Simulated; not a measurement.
# YCs, a composed functional: a self-consistent calculation at fixed positions

Program: an electronic-structure code (development build), plane waves with its own PAW datasets. The system is an isolated atom, molecule or cluster in a periodic box.

## Input

Lengths are in Å, energies in eV and positions fractional. Keys for the starting density, mixing and convergence are left out.

```yaml
crystal:
  lattice:
    - [12.965219, 0.0, 0.0]
    - [0.0, 13.51378, 0.0]
    - [0.0, 0.0, 12.007997]
  atoms:
    - { symbol: "Y", position: [0.120777, 0.499532, 0.161621] }
    - { symbol: Cs, position: [0.339746, 0.720295, 0.402268] }
kpoints:
  mp_grid: { grid: [1, 1, 1], shift: [0.0, 0.0, 0.0] }
magnetization:
  spin_polarized: false
scf:
  occupations: { method: fermi_dirac, width: 0.035 }
  lower_state_search: "off"
hamiltonian:
  pseudopotentials: { kind: paw }
  xc: { exchange: { pbe: 0.5, b88: 0.5 }, correlation: lyp }
basis:
  ecutwfc: 420
```

## Result

- Free energy: -9528.4601 eV per cell, -4764.2301 eV per atom (its zero depends on the PAW datasets)
- Energy extrapolated to zero smearing: -9528.4263 eV per cell
- Valence electrons: 20
- k-points at the start of the run: 1
- Spin: not polarised

Electrons near each atom are the smooth valence density's integral over a sphere (radii in Å: Y 1.40, Cs 1.40). The spheres may overlap, only waves up to 11 Å⁻¹ are summed, and the values aren't ionic charges.

| Atom | Electrons |
|---|---|
| Y 1 | 8.70 |
| Cs 2 | 6.63 |

Long-wave Fourier components of the smooth valence density, as its integral over the cell times exp(-iG·r), in electrons:

| h k l | d, Å | Re | Im |
|---|---|---|---|
| 0 1 0 | 13.514 | -12.1 | 8.14 |
| 1 0 0 | 12.965 | 3.17 | -14.2 |
| 0 0 1 | 12.008 | -1.21 | -13.5 |
| 1 1 0 | 9.356 | -0.01 | 4.05 |
| 1 -1 0 | 9.356 | -12.8 | 12.1 |
| 0 1 1 | 8.976 | 0.34 | 3.12 |
| 0 1 -1 | 8.976 | -8.32 | -15.3 |
| 1 0 1 | 8.810 | -2.47 | -2.02 |
| 1 0 -1 | 8.810 | 16.5 | 5.39 |
| 1 1 1 | 7.380 | -4.91 | 7.40 |
| 1 1 -1 | 7.380 | -12.9 | 3.64 |
| 1 -1 1 | 7.380 | 9.05 | 8.15 |
| 1 -1 -1 | 7.380 | -7.55 | -9.39 |
| 0 2 0 | 6.757 | 2.64 | -2.55 |

This state isn't known to be the ground state.
